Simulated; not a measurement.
# HgYb, r2SCAN +U: a self-consistent calculation at fixed positions

Program: an electronic-structure code (development build), plane waves with its own PAW datasets. The cell is a slab in vacuum. It was generated, and needn't be a real material.

## Input

Lengths are in Å, energies in eV and positions fractional. Keys for the starting density, mixing and convergence are left out.

```yaml
crystal:
  lattice:
    - [3.779163, 0.0, 0.0]
    - [-0.076011, -3.752118, 0.0]
    - [0.0, 0.0, 18.45941478]
  atoms:
    - { symbol: Hg, position: [0.037479, 0.039409, 0.53953036] }
    - { symbol: Yb, position: [0.466539, 0.40444, 0.46046964] }
kpoints:
  mp_grid: { grid: [5, 5, 1], shift: [0.0, 0.0, 0.0] }
magnetization:
  spin_polarized: true
scf:
  occupations: { method: fermi_dirac }
hamiltonian:
  pseudopotentials: { kind: paw }
  xc: r2scan
  hubbard:
    projectors: all-electron-ortho-atomic
    sites: [{ species: Yb, l: f, u_eff: 5.34 }]
efield:
  axis: 3
  dipole_correction: true
basis:
  ecutwfc: 500
```

## Result

- Free energy: -27632.4424 eV per cell, -13816.2212 eV per atom (its zero depends on the PAW datasets)
- Energy extrapolated to zero smearing: -27632.4165 eV per cell
- Valence electrons: 44
- k-points at the start of the run: 13
- Spin: collinear, with every site's spin moment under 0.01 μB

Electrons near each atom are the smooth valence density's integral over a sphere (radii in Å: Hg 1.40, Yb 1.40). The spheres may overlap, only waves up to 11 Å⁻¹ are summed, and the values aren't ionic charges.

| Atom | Electrons |
|---|---|
| Hg 1 | 18.68 |
| Yb 2 | 22.18 |

Eigenvalues of the Hubbard occupation matrices (spin up; spin down):

- Yb 2 4f: 0.99 1.00 1.00 1.00 1.00 1.00 1.00; 0.99 1.00 1.00 1.00 1.00 1.00 1.00

Long-wave Fourier components of the smooth valence density, as the integral over the cell of the density times exp(-iG·r), in electrons:

| h k l | d, Å | Re | Im |
|---|---|---|---|
| 0 0 1 | 18.459 | -42.0 | -0.94 |
| 0 0 2 | 9.230 | 36.7 | 1.79 |
| 0 0 3 | 6.153 | -28.9 | -2.51 |
| 0 0 4 | 4.615 | 19.9 | 3.16 |
| 1 0 0 | 3.778 | -3.76 | -7.30 |
| 0 1 0 | 3.752 | -1.03 | -14.0 |
| 1 0 1 | 3.702 | 3.58 | 14.8 |
| 1 0 -1 | 3.702 | 3.75 | -0.80 |
| 0 0 5 | 3.692 | -10.8 | -3.71 |
| 0 1 1 | 3.677 | -0.58 | 20.5 |
| 0 1 -1 | 3.677 | 2.66 | 6.37 |
| 1 0 2 | 3.497 | -3.19 | -20.9 |
| 1 0 -2 | 3.497 | -3.57 | 8.54 |
| 0 1 2 | 3.476 | 2.05 | -25.3 |

This state isn't known to be the ground state.
